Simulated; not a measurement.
# Ti2O4, r2SCAN +U: a self-consistent calculation at fixed positions

Program: an electronic-structure code (development build), plane waves with its own PAW datasets. The cell is strained, with displaced atoms. It was generated, and needn't be a real material.

## Input

Lengths are in Å, energies in eV and positions fractional. Keys for the starting density, mixing and convergence are left out.

```yaml
crystal:
  lattice:
    - [-1.95722709, 1.91102548, 4.87491478]
    - [1.88786078, -1.85501206, 4.8250793]
    - [2.02554997, 1.92333494, -4.85265077]
  atoms:
    - { symbol: Ti, position: [0.97649067, 0.99815155, 0.98198944] }
    - { symbol: Ti, position: [0.74688751, 0.26277385, 0.50832333] }
    - { symbol: O, position: [0.18432023, 0.18076472, 0.01929002] }
    - { symbol: O, position: [0.91524846, 0.43006188, 0.48514943] }
    - { symbol: O, position: [0.56419095, 0.0622973, 0.50302379] }
    - { symbol: O, position: [0.82544358, 0.83779598, 0.01307788] }
kpoints:
  mp_grid: { grid: [5, 5, 6], shift: [0.0, 0.5, 0.5] }
magnetization:
  spin_polarized: true
scf:
  occupations: { method: fermi_dirac }
hamiltonian:
  pseudopotentials: { kind: paw }
  xc: r2scan
  hubbard:
    projectors: all-electron-ortho-atomic
    sites: [{ species: Ti, l: d, u_eff: 1.22 }]
    double_counting: amf
basis:
  ecutwfc: 500
```

## Result

- Free energy: -7289.1501 eV per cell, -1214.8583 eV per atom (its zero depends on the PAW datasets)
- Energy extrapolated to zero smearing: -7289.1501 eV per cell
- Valence electrons: 48
- k-points at the start of the run: 75
- Spin: collinear, with every site's spin moment under 0.01 μB

Electrons near each atom are the smooth valence density's integral over a sphere (radii in Å: Ti 1.40, O 0.95). The spheres may overlap, only waves up to 11 Å⁻¹ are summed, and the values aren't ionic charges.

| Atom | Electrons |
|---|---|
| Ti 1 | 12.90 |
| Ti 2 | 12.09 |
| O 3 | 5.88 |
| O 4 | 5.86 |
| O 5 | 5.84 |
| O 6 | 5.91 |

Long-wave Fourier components of the smooth valence density, as its integral over the cell times exp(-iG·r), in electrons:

| h k l | d, Å | Re | Im |
|---|---|---|---|
| 1 1 -1 | 4.849 | 1.14 | 0.81 |
| 1 0 -1 | 3.646 | 13.3 | -11.5 |
| 0 1 0 | 3.609 | 12.3 | -12.2 |
| 1 0 0 | 3.579 | 11.8 | 13.5 |
| 0 1 -1 | 3.550 | 13.1 | 10.8 |
| 0 0 1 | 2.787 | -0.04 | -0.06 |
| 1 -1 0 | 2.690 | -0.01 | 0.13 |
| 2 1 -2 | 2.510 | -1.53 | -1.57 |
| 2 1 -1 | 2.486 | -2.66 | 2.83 |
| 1 2 -1 | 2.474 | -0.67 | -0.72 |
| 1 2 -2 | 2.457 | -2.31 | 0.50 |
| 2 2 -2 | 2.425 | 8.46 | 0.31 |
| 1 1 -2 | 2.418 | 2.10 | -0.72 |
| 1 1 0 | 2.415 | 2.44 | 0.57 |

This state isn't known to be the ground state.
